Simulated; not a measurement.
# S8Ge2Hg4, r2SCAN: a self-consistent calculation at fixed positions

Program: an electronic-structure code (development build), plane waves with its own PAW datasets. The cell is a known structure type with other elements put in, then strained and with its atoms displaced. It was generated, and needn't be a real material.

## Input

Lengths are in Å, energies in eV and positions fractional. Keys for the starting density, mixing and convergence are left out.

```yaml
crystal:
  lattice:
    - [-3.697553, 6.086172, 0.002449]
    - [3.777537, 0.052497, 6.44038]
    - [3.752097, 6.120161, 0.06306]
  atoms:
    - { symbol: S, position: [0.304021, 0.121545, 0.139788] }
    - { symbol: S, position: [0.756561, 0.056237, 0.276955] }
    - { symbol: S, position: [0.25762, 0.423378, 0.783098] }
    - { symbol: S, position: [0.180413, 0.447213, 0.312584] }
    - { symbol: S, position: [0.736011, 0.915385, 0.858858] }
    - { symbol: S, position: [0.205327, 0.937652, 0.764967] }
    - { symbol: S, position: [0.752442, 0.579371, 0.219796] }
    - { symbol: S, position: [0.832973, 0.564974, 0.691441] }
    - { symbol: Ge, position: [0.111673, 0.248521, 0.130856] }
    - { symbol: Ge, position: [0.870459, 0.724012, 0.85382] }
    - { symbol: Hg, position: [0.436858, 0.269051, 0.463489] }
    - { symbol: Hg, position: [0.813503, 0.291945, 0.778792] }
    - { symbol: Hg, position: [0.527763, 0.730286, 0.574187] }
    - { symbol: Hg, position: [0.195065, 0.779419, 0.184121] }
kpoints:
  mp_grid: { grid: [3, 3, 3], shift: [0.0, 0.0, 0.0] }
magnetization:
  spin_polarized: false
scf:
  occupations: { method: tetrahedron }
  lower_state_search: "off"
hamiltonian:
  pseudopotentials: { kind: paw }
  xc: r2scan
basis:
  ecutwfc: 500
```

## Result

- Free energy: -71157.9554 eV per cell, -5082.7111 eV per atom (its zero depends on the PAW datasets)
- Valence electrons: 156
- k-points at the start of the run: 14
- Spin: not polarised

Electrons near each atom are the smooth valence density's integral over a sphere (radii in Å: S 1.32, Ge 1.40, Hg 1.40). The spheres may overlap, only waves up to 11 Å⁻¹ are summed, and the values aren't ionic charges.

| Atom | Electrons |
|---|---|
| S 1 | 5.89 |
| S 2 | 5.63 |
| S 3 | 5.95 |
| S 4 | 5.44 |
| S 5 | 5.73 |
| S 6 | 5.58 |
| S 7 | 5.62 |
| S 8 | 6.59 |
| Ge 9 | 14.20 |
| Ge 10 | 14.35 |
| Hg 11 | 18.83 |
| Hg 12 | 19.06 |
| Hg 13 | 18.95 |
| Hg 14 | 18.66 |

Long-wave Fourier components of the smooth valence density, as its integral over the cell times exp(-iG·r), in electrons:

| h k l | d, Å | Re | Im |
|---|---|---|---|
| 0 1 0 | 6.409 | -8.38 | -0.12 |
| 1 0 1 | 6.103 | 0.32 | -1.72 |
| 0 1 1 | 5.759 | 4.34 | -4.74 |
| 1 -1 0 | 5.697 | 2.76 | -5.66 |
| 0 0 1 | 5.670 | -2.23 | 5.75 |
| 1 0 0 | 5.660 | 1.18 | -2.74 |
| 1 1 1 | 4.444 | 12.1 | -5.51 |
| 1 -1 1 | 4.396 | -10.2 | -5.20 |
| 1 -1 -1 | 3.724 | -3.78 | -1.83 |
| 0 2 1 | 3.583 | -3.59 | -0.80 |
| 1 -2 0 | 3.556 | -5.26 | 1.69 |
| 1 1 0 | 3.529 | -4.55 | -6.86 |
| 0 1 -1 | 3.519 | 10.8 | 10.6 |
| 1 1 2 | 3.467 | -52.1 | 1.39 |

This state isn't known to be the ground state.
